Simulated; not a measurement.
# Ba3Pb3Na3, a composed functional: a self-consistent calculation at fixed positions

Program: an electronic-structure code (development build), plane waves with its own PAW datasets. The cell is a known structure type with other elements put in, at an estimated volume. It was generated, and needn't be a real material.

## Input

Lengths are in Å, energies in eV and positions fractional. Keys for the starting density, mixing and convergence are left out.

```yaml
crystal:
  lattice:
    - [4.304887, 7.456278, 0.0]
    - [-4.304887, 7.456278, 0.0]
    - [0.0, 0.0, 5.102125]
  atoms:
    - { symbol: Ba, position: [0.4195, 0.5805, 0.0] }
    - { symbol: Ba, position: [0.5805, 0.0, 0.0] }
    - { symbol: Ba, position: [0.0, 0.4195, 0.0] }
    - { symbol: Pb, position: [0.0, 0.0, 0.0] }
    - { symbol: Na, position: [0.241, 0.0, 0.5] }
    - { symbol: Na, position: [0.0, 0.759, 0.5] }
    - { symbol: Na, position: [0.759, 0.241, 0.5] }
    - { symbol: Pb, position: [0.6667, 0.6666, 0.5] }
    - { symbol: Pb, position: [0.3333, 0.3334, 0.5] }
kpoints:
  mp_grid: { grid: [1, 1, 2], shift: [0, 0, 0] }
magnetization:
  spin_polarized: false
scf:
  occupations: { method: gaussian, width: 0.0166 }
hamiltonian:
  pseudopotentials: { kind: paw }
  xc:
    exchange: pbe
    correlation: pbe
    exx: [{ coeff: 0.375, omega: 0.552 }, { coeff: 0.089 }]
basis:
  ecutwfc: 420
```

## Result

The hybrid ran on the mesh above. Its free energy and density were then corrected to a 3×3×4 mesh, by adding the change that a PBE run showed between the two meshes.

- Free energy: -58064.2850 eV per cell, -6451.5872 eV per atom (its zero depends on the PAW datasets)
- Valence electrons: 99
- k-points at the start of the run: 2
- Spin: not polarised

Electrons near each atom are the smooth valence density's integral over a sphere (radii in Å: Ba 1.40, Pb 1.40, Na 1.40). The spheres may overlap, only waves up to 11 Å⁻¹ are summed, and the values aren't ionic charges.

| Atom | Electrons |
|---|---|
| Ba 1 | 7.35 |
| Ba 2 | 7.35 |
| Ba 3 | 7.35 |
| Pb 4 | 12.06 |
| Na 5 | 8.28 |
| Na 6 | 8.29 |
| Na 7 | 8.29 |
| Pb 8 | 12.10 |
| Pb 9 | 12.10 |

Long-wave Fourier components of the smooth valence density, as its integral over the cell times exp(-iG·r), in electrons:

| h k l | d, Å | Re | Im |
|---|---|---|---|
| 0 1 0 | 7.456 | 3.15 | 0.00 |
| 1 0 0 | 7.456 | 3.21 | 0.00 |
| 1 1 0 | 7.456 | 3.21 | 0.00 |
| 0 0 1 | 5.102 | -15.2 | 0.00 |
| 1 -1 0 | 4.305 | 17.0 | -4.00 |
| 1 2 0 | 4.305 | 17.0 | -4.00 |
| 2 1 0 | 4.305 | 17.2 | 4.04 |
| 0 1 1 | 4.211 | 7.70 | 0.00 |
| 0 1 -1 | 4.211 | 7.70 | 0.00 |
| 1 0 1 | 4.211 | 7.71 | -0.02 |
| 1 0 -1 | 4.211 | 7.71 | -0.02 |
| 1 1 1 | 4.211 | 7.71 | -0.02 |
| 1 1 -1 | 4.211 | 7.71 | -0.02 |
| 0 2 0 | 3.728 | 2.61 | 0.00 |

This state isn't known to be the ground state.
